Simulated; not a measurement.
# NiB, HSE06: a self-consistent calculation at fixed positions

Program: an electronic-structure code (development build), plane waves with its own PAW datasets. The cell is a known structure type with other elements put in, at an estimated volume. It was generated, and needn't be a real material.

## Input

Lengths are in Å, energies in eV and positions fractional. Keys for the starting density, mixing and convergence are left out.

```yaml
crystal:
  lattice:
    - [2.448946, 0.0, 0.0]
    - [0.0, 2.448946, 0.0]
    - [0.0, 0.0, 2.448946]
  atoms:
    - { symbol: Ni, position: [0.5, 0.5, 0.5], spin: 2.0 }
    - { symbol: B, position: [0.0, 0.0, 0.0], spin: 0.0 }
kpoints:
  mp_grid: { grid: [7, 7, 7], shift: [0, 0, 0] }
magnetization:
  spin_polarized: true
scf:
  occupations: { method: fermi_dirac, width: 0.0116 }
hamiltonian:
  pseudopotentials: { kind: paw }
  xc: hse06
basis:
  ecutwfc: 420
```

## Result

- Free energy: -5993.3550 eV per cell, -2996.6775 eV per atom (its zero depends on the PAW datasets)
- Energy extrapolated to zero smearing: -5993.3549 eV per cell
- Valence electrons: 21
- k-points at the start of the run: 20
- Spin: collinear, with every site's spin moment under 0.01 μB

Electrons near each atom are the smooth valence density's integral over a sphere (radii in Å: Ni 1.38, B 1.15). The spheres may overlap, only waves up to 11 Å⁻¹ are summed, and the values aren't ionic charges.

| Atom | Electrons |
|---|---|
| Ni 1 | 19.01 |
| B 2 | 2.98 |

Long-wave Fourier components of the smooth valence density, as the integral over the cell of the density times exp(-iG·r), in electrons:

| h k l | d, Å | Re | Im |
|---|---|---|---|
| 0 0 1 | 2.449 | -11.4 | 0.00 |
| 0 1 0 | 2.449 | -11.4 | 0.00 |
| 1 0 0 | 2.449 | -11.4 | 0.00 |
| 0 1 1 | 1.732 | 9.36 | 0.00 |
| 0 1 -1 | 1.732 | 9.36 | 0.00 |
| 1 0 1 | 1.732 | 9.36 | 0.00 |
| 1 0 -1 | 1.732 | 9.36 | 0.00 |
| 1 1 0 | 1.732 | 9.36 | 0.00 |
| 1 -1 0 | 1.732 | 9.36 | 0.00 |
| 1 1 1 | 1.414 | -7.27 | 0.00 |
| 1 1 -1 | 1.414 | -7.27 | 0.00 |
| 1 -1 1 | 1.414 | -7.27 | 0.00 |
| 1 -1 -1 | 1.414 | -7.27 | 0.00 |
| 0 0 2 | 1.224 | 5.77 | 0.00 |

This state isn't known to be the ground state.
